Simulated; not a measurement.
# Al3Si2Na2, r2SCAN: a self-consistent calculation at fixed positions

Program: an electronic-structure code (development build), plane waves with its own PAW datasets. The cell is a known structure type with other elements put in, at an estimated volume. It was generated, and needn't be a real material.

## Input

Lengths are in Å, energies in eV and positions fractional. Keys for the starting density, mixing and convergence are left out.

```yaml
crystal:
  lattice:
    - [0.0, 3.975452, 0.0]
    - [4.995867, -1.987726, 0.0]
    - [1.219346, 0.0, -6.38356]
  atoms:
    - { symbol: Al, position: [0.3058, 0.6116, 0.8655] }
    - { symbol: Al, position: [0.6942, 0.3884, 0.1345] }
    - { symbol: Si, position: [0.0933, 0.1866, 0.3609] }
    - { symbol: Si, position: [0.9067, 0.8134, 0.6391] }
    - { symbol: Al, position: [0.0, 0.0, 0.0] }
    - { symbol: Na, position: [0.6195, 0.239, 0.6774] }
    - { symbol: Na, position: [0.3805, 0.761, 0.3226] }
kpoints:
  mp_grid: { grid: [5, 4, 3], shift: [0.5, 0.0, 0.0] }
magnetization:
  spin_polarized: false
scf:
  occupations: { method: fermi_dirac }
  lower_state_search: "off"
hamiltonian:
  pseudopotentials: { kind: paw }
  xc: r2scan
basis:
  ecutwfc: 500
```

## Result

- Free energy: -5875.8657 eV per cell, -839.4094 eV per atom (its zero depends on the PAW datasets)
- Energy extrapolated to zero smearing: -5875.8321 eV per cell
- Valence electrons: 35
- k-points at the start of the run: 31
- Spin: not polarised

Electrons near each atom are the smooth valence density's integral over a sphere (radii in Å: Al 1.40, Si 1.40, Na 1.40). The spheres may overlap, only waves up to 11 Å⁻¹ are summed, and the values aren't ionic charges.

| Atom | Electrons |
|---|---|
| Al 1 | 2.08 |
| Al 2 | 2.08 |
| Si 3 | 3.42 |
| Si 4 | 3.42 |
| Al 5 | 1.96 |
| Na 6 | 8.47 |
| Na 7 | 8.47 |

Long-wave Fourier components of the smooth valence density, as its integral over the cell times exp(-iG·r), in electrons:

| h k l | d, Å | Re | Im |
|---|---|---|---|
| 0 0 1 | 6.384 | -6.25 | 0.00 |
| 0 1 0 | 4.907 | 2.16 | 0.00 |
| 0 1 1 | 4.300 | 7.48 | 0.00 |
| 1 0 0 | 3.685 | -7.32 | 0.00 |
| 1 -1 0 | 3.685 | -7.32 | 0.00 |
| 0 1 -1 | 3.579 | -10.8 | 0.00 |
| 1 0 1 | 3.293 | -5.33 | 0.00 |
| 1 -1 -1 | 3.293 | -5.32 | 0.00 |
| 0 0 2 | 3.192 | -8.41 | 0.00 |
| 1 0 -1 | 3.098 | 11.9 | 0.00 |
| 1 -1 1 | 3.098 | 11.9 | 0.00 |
| 0 1 2 | 2.939 | -9.29 | 0.00 |
| 1 1 0 | 2.526 | 7.92 | 0.00 |
| 1 -2 0 | 2.526 | 7.92 | 0.00 |

This state isn't known to be the ground state.
